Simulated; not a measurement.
# RbH, PBE: a self-consistent calculation at fixed positions

Program: an electronic-structure code (development build), plane waves with its own PAW datasets. The cell matches entry 4106785 of the Crystallography Open Database, at 0.969 times its volume per atom.

## Input

Lengths are in Å, energies in eV and positions fractional. Keys for the starting density, mixing and convergence are left out.

```yaml
crystal:
  lattice:
    - [0.0, 2.98109703, 2.98109703]
    - [2.98109703, 0.0, 2.98109703]
    - [2.98109703, 2.98109703, 0.0]
  atoms:
    - { symbol: Rb, position: [0.0, 0.0, 0.0] }
    - { symbol: H, position: [0.5, 0.5, 0.5] }
kpoints:
  mp_grid: { grid: [5, 5, 5], shift: [0.0, 0.0, 0.0] }
magnetization:
  spin_polarized: false
scf:
  occupations: { method: fermi_dirac, width: 0.0111 }
  lower_state_search: "off"
hamiltonian:
  pseudopotentials: { kind: paw }
  xc: pbe
basis:
  ecutwfc: 420
```

## Result

- Free energy: -3283.5382 eV per cell, -1641.7691 eV per atom (its zero depends on the PAW datasets)
- Energy extrapolated to zero smearing: -3283.5382 eV per cell
- Valence electrons: 10
- k-points at the start of the run: 10
- Spin: not polarised

Electrons near each atom are the smooth valence density's integral over a sphere (radii in Å: Rb 1.40, H 0.66). The spheres may overlap, only waves up to 11 Å⁻¹ are summed, and the values aren't ionic charges.

| Atom | Electrons |
|---|---|
| Rb 1 | 7.46 |
| H 2 | 0.60 |

Long-wave Fourier components of the smooth valence density, as its integral over the cell times exp(-iG·r), in electrons:

| h k l | d, Å | Re | Im |
|---|---|---|---|
| 0 0 1 | 3.442 | 3.94 | 0.00 |
| 0 1 0 | 3.442 | 3.94 | 0.00 |
| 1 0 0 | 3.442 | 3.94 | 0.00 |
| 1 1 1 | 3.442 | 3.94 | 0.00 |
| 0 1 1 | 2.981 | 5.02 | 0.00 |
| 1 0 1 | 2.981 | 5.02 | 0.00 |
| 1 1 0 | 2.981 | 5.02 | 0.00 |
| 0 1 -1 | 2.108 | 2.62 | 0.00 |
| 1 0 -1 | 2.108 | 2.62 | 0.00 |
| 1 1 2 | 2.108 | 2.62 | 0.00 |
| 1 -1 0 | 2.108 | 2.62 | 0.00 |
| 1 2 1 | 2.108 | 2.62 | 0.00 |
| 2 1 1 | 2.108 | 2.62 | 0.00 |
| 0 1 2 | 1.798 | 0.92 | 0.00 |

This state isn't known to be the ground state.
